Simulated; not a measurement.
# Pt2CdSr2, HSE06: a self-consistent calculation at fixed positions

Program: an electronic-structure code (development build), plane waves with its own PAW datasets. The cell is strained, with displaced atoms. It was generated, and needn't be a real material.

## Input

Lengths are in Å, energies in eV and positions fractional. Keys for the starting density, mixing and convergence are left out.

```yaml
crystal:
  lattice:
    - [-2.246006, 2.948522, 4.502274]
    - [4.479491, 0.01558, -0.016279]
    - [2.266286, 3.144362, -4.618723]
  atoms:
    - { symbol: Pt, position: [0.726577, 0.480385, 0.743379] }
    - { symbol: Pt, position: [0.222988, 0.524143, 0.232705] }
    - { symbol: Cd, position: [0.96195, 0.982348, 0.035023] }
    - { symbol: Sr, position: [0.696269, 0.203275, 0.314238] }
    - { symbol: Sr, position: [0.299789, 0.811692, 0.673681] }
kpoints:
  mp_grid: { grid: [3, 3, 2], shift: [0, 0, 0] }
magnetization:
  spin_polarized: false
scf:
  occupations: { method: fermi_dirac, width: 0.1322 }
hamiltonian:
  pseudopotentials: { kind: paw }
  xc: hse06
basis:
  ecutwfc: 420
```

## Result

The hybrid ran on the mesh above. Its free energy and density were then corrected to a 4×5×4 mesh, by adding the change that a PBE run showed between the two meshes.

- Free energy: -40405.5650 eV per cell, -8081.1130 eV per atom (its zero depends on the PAW datasets)
- Valence electrons: 76
- k-points at the start of the run: 10
- Spin: not polarised

Electrons near each atom are the smooth valence density's integral over a sphere (radii in Å: Pt 1.40, Cd 1.40, Sr 1.40). The spheres may overlap, only waves up to 11 Å⁻¹ are summed, and the values aren't ionic charges.

| Atom | Electrons |
|---|---|
| Pt 1 | 16.98 |
| Pt 2 | 17.01 |
| Cd 3 | 18.96 |
| Sr 4 | 8.07 |
| Sr 5 | 8.07 |

Long-wave Fourier components of the smooth valence density, as its integral over the cell times exp(-iG·r), in electrons:

| h k l | d, Å | Re | Im |
|---|---|---|---|
| 0 0 1 | 5.154 | 11.6 | -3.93 |
| 1 0 0 | 4.972 | 12.3 | 4.04 |
| 1 0 -1 | 4.550 | 34.0 | 10.0 |
| 1 -1 -1 | 4.030 | -6.93 | 2.88 |
| 0 1 0 | 4.008 | -7.07 | 1.94 |
| 0 1 1 | 3.620 | 6.43 | -1.37 |
| 1 -1 0 | 3.597 | -0.03 | 0.59 |
| 1 0 1 | 3.045 | 1.46 | -4.41 |
| 1 -1 -2 | 2.873 | 18.4 | 7.00 |
| 0 1 -1 | 2.846 | 14.9 | 4.01 |
| 2 -1 -1 | 2.798 | 14.4 | 6.66 |
| 1 1 0 | 2.794 | 21.2 | 4.54 |
| 1 0 -2 | 2.758 | 18.7 | 7.49 |
| 2 0 -1 | 2.674 | 16.4 | 7.84 |

This state isn't known to be the ground state.
